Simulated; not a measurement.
# Cl8Cu2Cs4, r2SCAN: a self-consistent calculation at fixed positions

Program: an electronic-structure code (development build), plane waves with its own PAW datasets. The cell is a slab in vacuum. It was generated, and needn't be a real material.

## Input

Lengths are in Å, energies in eV and positions fractional. Keys for the starting density, mixing and convergence are left out.

```yaml
crystal:
  lattice:
    - [7.129759, 0.0, 0.0]
    - [0.239958, 7.314001, 0.0]
    - [0.0, 0.0, 21.70282827]
  atoms:
    - { symbol: Cl, position: [0.050198, 0.753523, 0.60466661] }
    - { symbol: Cl, position: [0.512737, 0.255396, 0.39165402] }
    - { symbol: Cl, position: [0.013929, 0.754454, 0.39572944] }
    - { symbol: Cl, position: [0.544898, 0.260466, 0.60834598] }
    - { symbol: Cl, position: [0.791779, 0.990599, 0.49816736] }
    - { symbol: Cl, position: [0.290465, 0.008909, 0.50009345] }
    - { symbol: Cl, position: [0.267779, 0.514287, 0.50184896] }
    - { symbol: Cl, position: [0.759963, 0.479124, 0.49716835] }
    - { symbol: Cu, position: [0.04248, 0.762005, 0.498088] }
    - { symbol: Cu, position: [0.528731, 0.248638, 0.49755994] }
    - { symbol: Cs, position: [0.022628, 0.258883, 0.40062735] }
    - { symbol: Cs, position: [0.551523, 0.777106, 0.59993408] }
    - { symbol: Cs, position: [0.064167, 0.246368, 0.60055337] }
    - { symbol: Cs, position: [0.51791, 0.747945, 0.40012748] }
kpoints:
  mp_grid: { grid: [3, 3, 1], shift: [0.0, 0.0, 0.0] }
magnetization:
  spin_polarized: false
scf:
  occupations: { method: fermi_dirac }
  lower_state_search: "off"
hamiltonian:
  pseudopotentials: { kind: paw }
  xc: r2scan
efield:
  axis: 3
  dipole_correction: true
basis:
  ecutwfc: 500
```

## Result

- Free energy: -44696.3579 eV per cell, -3192.5970 eV per atom (its zero depends on the PAW datasets)
- Energy extrapolated to zero smearing: -44696.2466 eV per cell
- Valence electrons: 130
- k-points at the start of the run: 5
- Spin: not polarised

Electrons near each atom are the smooth valence density's integral over a sphere (radii in Å: Cl 1.28, Cu 1.40, Cs 1.40). The spheres may overlap, only waves up to 11 Å⁻¹ are summed, and the values aren't ionic charges.

| Atom | Electrons |
|---|---|
| Cl 1 | 6.22 |
| Cl 2 | 6.23 |
| Cl 3 | 6.24 |
| Cl 4 | 6.21 |
| Cl 5 | 6.25 |
| Cl 6 | 6.27 |
| Cl 7 | 6.25 |
| Cl 8 | 6.25 |
| Cu 9 | 18.45 |
| Cu 10 | 18.30 |
| Cs 11 | 6.70 |
| Cs 12 | 6.70 |
| Cs 13 | 6.70 |
| Cs 14 | 6.70 |

Long-wave Fourier components of the smooth valence density, as its integral over the cell times exp(-iG·r), in electrons:

| h k l | d, Å | Re | Im |
|---|---|---|---|
| 0 0 1 | 21.703 | -116 | -0.56 |
| 0 0 2 | 10.851 | 80.2 | 1.18 |
| 0 1 0 | 7.314 | 2.11 | -0.42 |
| 0 0 3 | 7.234 | -41.4 | -1.86 |
| 1 0 0 | 7.126 | -0.93 | -2.45 |
| 0 1 1 | 6.931 | -1.99 | 1.05 |
| 0 1 -1 | 6.931 | -2.00 | -0.68 |
| 1 0 1 | 6.770 | 1.17 | 2.21 |
| 1 0 -1 | 6.770 | 0.16 | 2.32 |
| 0 1 2 | 6.065 | 1.75 | -1.02 |
| 0 1 -2 | 6.065 | 1.67 | 1.60 |
| 1 0 2 | 5.956 | -0.97 | -1.68 |
| 1 0 -2 | 5.956 | 0.79 | -1.91 |
| 0 0 4 | 5.426 | 16.4 | 2.48 |

This state isn't known to be the ground state.
